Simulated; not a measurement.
# Pd2H8N4, PBE: a self-consistent calculation at fixed positions

Program: an electronic-structure code (development build), plane waves with its own PAW datasets. The cell is a known structure type with other elements put in, at an estimated volume. It was generated, and needn't be a real material.

## Input

Lengths are in Å, energies in eV and positions fractional. Keys for the starting density, mixing and convergence are left out.

```yaml
crystal:
  lattice:
    - [4.501866, 0.0, 0.0]
    - [0.0, 4.501866, 0.0]
    - [0.0, 0.0, 6.563129]
  atoms:
    - { symbol: Pd, position: [0.0, 0.0, 0.0] }
    - { symbol: Pd, position: [0.5, 0.5, 0.5] }
    - { symbol: H, position: [0.2023, 0.2023, 0.0] }
    - { symbol: H, position: [0.2977, 0.7023, 0.5] }
    - { symbol: H, position: [0.7977, 0.7977, 0.0] }
    - { symbol: H, position: [0.7023, 0.2977, 0.5] }
    - { symbol: H, position: [0.0, 0.0, 0.1971] }
    - { symbol: H, position: [0.5, 0.5, 0.6971] }
    - { symbol: H, position: [0.5, 0.5, 0.3029] }
    - { symbol: H, position: [0.0, 0.0, 0.8029] }
    - { symbol: "N", position: [0.0, 0.5, 0.25] }
    - { symbol: "N", position: [0.0, 0.5, 0.75] }
    - { symbol: "N", position: [0.5, 0.0, 0.25] }
    - { symbol: "N", position: [0.5, 0.0, 0.75] }
kpoints:
  mp_grid: { grid: [4, 4, 3], shift: [0.0, 0.0, 0.0] }
magnetization:
  spin_polarized: false
scf:
  occupations: { method: fermi_dirac }
  lower_state_search: "off"
hamiltonian:
  pseudopotentials: { kind: paw }
  xc: pbe
total_charge: -1
basis:
  ecutwfc: 420
```

## Result

- Free energy: -15565.8192 eV per cell, -1111.8442 eV per atom (its zero depends on the PAW datasets)
- Energy extrapolated to zero smearing: -15565.6168 eV per cell
- Valence electrons: 65
- k-points at the start of the run: 12
- Spin: not polarised

Electrons near each atom are the smooth valence density's integral over a sphere (radii in Å: Pd 1.40, H 0.66, N 1.02). The spheres may overlap, only waves up to 11 Å⁻¹ are summed, and the values aren't ionic charges.

| Atom | Electrons |
|---|---|
| Pd 1 | 18.66 |
| Pd 2 | 18.66 |
| H 3 | 0.92 |
| H 4 | 0.92 |
| H 5 | 0.92 |
| H 6 | 0.92 |
| H 7 | 0.92 |
| H 8 | 0.92 |
| H 9 | 0.92 |
| H 10 | 0.92 |
| N 11 | 4.21 |
| N 12 | 4.21 |
| N 13 | 4.21 |
| N 14 | 4.21 |

Long-wave Fourier components of the smooth valence density, as its integral over the cell times exp(-iG·r), in electrons:

| h k l | d, Å | Re | Im |
|---|---|---|---|
| 0 1 1 | 3.712 | 28.5 | 0.00 |
| 0 1 -1 | 3.712 | 28.5 | 0.00 |
| 1 0 1 | 3.712 | 28.5 | 0.00 |
| 1 0 -1 | 3.712 | 28.5 | 0.00 |
| 0 0 2 | 3.282 | 11.2 | 0.00 |
| 1 1 0 | 3.183 | 13.4 | 0.00 |
| 1 -1 0 | 3.183 | 13.4 | 0.00 |
| 1 1 1 | 2.864 | -2.25 | 0.00 |
| 1 1 -1 | 2.864 | -2.25 | 0.00 |
| 1 -1 1 | 2.864 | 2.25 | 0.00 |
| 1 -1 -1 | 2.864 | 2.25 | 0.00 |
| 1 1 2 | 2.285 | 25.8 | 0.00 |
| 1 1 -2 | 2.285 | 25.8 | 0.00 |
| 1 -1 2 | 2.285 | 25.8 | 0.00 |

This state isn't known to be the ground state.
